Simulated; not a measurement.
# Cd4As4Na4, PBE: a self-consistent calculation at fixed positions

Program: an electronic-structure code (development build), plane waves with its own PAW datasets. The cell matches entry 7222182 of the Crystallography Open Database, at 0.993 times its volume per atom.

## Input

Lengths are in Å, energies in eV and positions fractional. Keys for the starting density, mixing and convergence are left out.

```yaml
crystal:
  lattice:
    - [7.559032, 0.0, 0.0]
    - [0.0, 4.460986, 0.0]
    - [0.0, 0.0, 8.025984]
  atoms:
    - { symbol: Cd, position: [0.3498, 0.75, 0.0745] }
    - { symbol: Cd, position: [0.1502, 0.25, 0.5745] }
    - { symbol: Cd, position: [0.8498, 0.75, 0.4255] }
    - { symbol: Cd, position: [0.6502, 0.25, 0.9255] }
    - { symbol: As, position: [0.7209, 0.75, 0.1092] }
    - { symbol: As, position: [0.7791, 0.25, 0.6092] }
    - { symbol: As, position: [0.2209, 0.75, 0.3908] }
    - { symbol: As, position: [0.2791, 0.25, 0.8908] }
    - { symbol: Na, position: [0.4839, 0.75, 0.6732] }
    - { symbol: Na, position: [0.0161, 0.25, 0.1732] }
    - { symbol: Na, position: [0.9839, 0.75, 0.8268] }
    - { symbol: Na, position: [0.5161, 0.25, 0.3268] }
kpoints:
  mp_grid: { grid: [3, 4, 3], shift: [0.0, 0.0, 0.0] }
magnetization:
  spin_polarized: false
scf:
  occupations: { method: fermi_dirac }
  lower_state_search: "off"
hamiltonian:
  pseudopotentials: { kind: paw }
  xc: pbe
basis:
  ecutwfc: 420
```

## Result

- Free energy: -58392.5456 eV per cell, -4866.0455 eV per atom (its zero depends on the PAW datasets)
- Energy extrapolated to zero smearing: -58392.5352 eV per cell
- Valence electrons: 176
- k-points at the start of the run: 12
- Spin: not polarised

Electrons near each atom are the smooth valence density's integral over a sphere (radii in Å: Cd 1.40, As 1.40, Na 1.40). The spheres may overlap, only waves up to 11 Å⁻¹ are summed, and the values aren't ionic charges.

| Atom | Electrons |
|---|---|
| Cd 1 | 18.76 |
| Cd 2 | 18.76 |
| Cd 3 | 18.76 |
| Cd 4 | 18.76 |
| As 5 | 14.07 |
| As 6 | 14.07 |
| As 7 | 14.07 |
| As 8 | 14.07 |
| Na 9 | 8.26 |
| Na 10 | 8.26 |
| Na 11 | 8.26 |
| Na 12 | 8.26 |

Long-wave Fourier components of the smooth valence density, as its integral over the cell times exp(-iG·r), in electrons:

| h k l | d, Å | Re | Im |
|---|---|---|---|
| 1 0 1 | 5.503 | -29.3 | 0.00 |
| 1 0 -1 | 5.503 | -29.3 | 0.00 |
| 0 0 2 | 4.013 | 30.0 | 0.00 |
| 0 1 1 | 3.899 | 32.0 | 0.00 |
| 0 1 -1 | 3.899 | -32.0 | 0.00 |
| 2 0 0 | 3.780 | -34.0 | 0.00 |
| 1 0 2 | 3.545 | 2.02 | 0.00 |
| 1 0 -2 | 3.545 | -2.02 | 0.00 |
| 1 1 1 | 3.465 | 7.50 | 0.00 |
| 1 1 -1 | 3.465 | 7.50 | 0.00 |
| 1 -1 1 | 3.465 | -7.50 | 0.00 |
| 1 -1 -1 | 3.465 | -7.50 | 0.00 |
| 2 0 1 | 3.419 | 10.0 | 0.00 |
| 2 0 -1 | 3.419 | -10.0 | 0.00 |

This state isn't known to be the ground state.
